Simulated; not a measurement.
# Sr4Sn2S8, PBE: a self-consistent calculation at fixed positions

Program: an electronic-structure code (development build), plane waves with its own PAW datasets. The cell is strained, with displaced atoms. It was generated, and needn't be a real material.

## Input

Lengths are in Å, energies in eV and positions fractional. Keys for the starting density, mixing and convergence are left out.

```yaml
crystal:
  lattice:
    - [-9.971646, -0.026467, -0.002701]
    - [-0.012696, -5.149159, 3.595297]
    - [0.014657, 5.140695, 3.583248]
  atoms:
    - { symbol: Sr, position: [0.012095, 0.201306, 0.20656] }
    - { symbol: Sr, position: [0.507525, 0.241215, 0.232346] }
    - { symbol: Sr, position: [0.759008, 0.493887, 0.865164] }
    - { symbol: Sr, position: [0.248986, 0.868112, 0.494741] }
    - { symbol: Sn, position: [0.757816, 0.907757, 0.445504] }
    - { symbol: Sn, position: [0.252052, 0.451399, 0.901048] }
    - { symbol: S, position: [0.936752, 0.089562, 0.661422] }
    - { symbol: S, position: [0.076919, 0.630511, 0.099609] }
    - { symbol: S, position: [0.557421, 0.106119, 0.632498] }
    - { symbol: S, position: [0.451516, 0.623572, 0.075505] }
    - { symbol: S, position: [0.757481, 0.5132, 0.396214] }
    - { symbol: S, position: [0.251826, 0.393256, 0.517573] }
    - { symbol: S, position: [0.748382, 0.973866, 0.10446] }
    - { symbol: S, position: [0.264243, 0.10824, 0.961931] }
kpoints:
  mp_grid: { grid: [2, 3, 3], shift: [0.5, 0.5, 0.5] }
magnetization:
  spin_polarized: false
scf:
  occupations: { method: fermi_dirac }
  lower_state_search: "off"
hamiltonian:
  pseudopotentials: { kind: paw }
  xc: pbe
basis:
  ecutwfc: 420
```

## Result

- Free energy: -33460.3554 eV per cell, -2390.0254 eV per atom (its zero depends on the PAW datasets)
- Energy extrapolated to zero smearing: -33460.3554 eV per cell
- Valence electrons: 116
- k-points at the start of the run: 9
- Spin: not polarised

Electrons near each atom are the smooth valence density's integral over a sphere (radii in Å: Sr 1.40, Sn 1.40, S 1.32). The spheres may overlap, only waves up to 11 Å⁻¹ are summed, and the values aren't ionic charges.

| Atom | Electrons |
|---|---|
| Sr 1 | 8.02 |
| Sr 2 | 8.06 |
| Sr 3 | 8.01 |
| Sr 4 | 8.01 |
| Sn 5 | 12.56 |
| Sn 6 | 12.73 |
| S 7 | 5.41 |
| S 8 | 5.49 |
| S 9 | 5.33 |
| S 10 | 5.38 |
| S 11 | 5.38 |
| S 12 | 5.44 |
| S 13 | 5.47 |
| S 14 | 5.50 |

Long-wave Fourier components of the smooth valence density, as its integral over the cell times exp(-iG·r), in electrons:

| h k l | d, Å | Re | Im |
|---|---|---|---|
| 1 0 0 | 9.972 | 0.12 | -0.40 |
| 0 1 0 | 5.894 | 0.01 | -10.4 |
| 0 0 1 | 5.881 | 1.21 | -8.31 |
| 0 1 -1 | 5.145 | -22.1 | 0.08 |
| 1 1 0 | 5.080 | -4.46 | 14.4 |
| 1 0 -1 | 5.073 | -6.79 | -12.8 |
| 1 -1 0 | 5.068 | 8.42 | 11.7 |
| 1 0 1 | 5.058 | 7.19 | -12.5 |
| 2 0 0 | 4.986 | -27.1 | 0.66 |
| 1 1 -1 | 4.582 | -3.03 | -0.46 |
| 1 -1 1 | 4.562 | 2.64 | 1.12 |
| 2 1 0 | 3.811 | 5.24 | -13.1 |
| 2 0 -1 | 3.810 | 9.67 | 12.5 |
| 2 -1 0 | 3.802 | 6.62 | 14.0 |

This state isn't known to be the ground state.
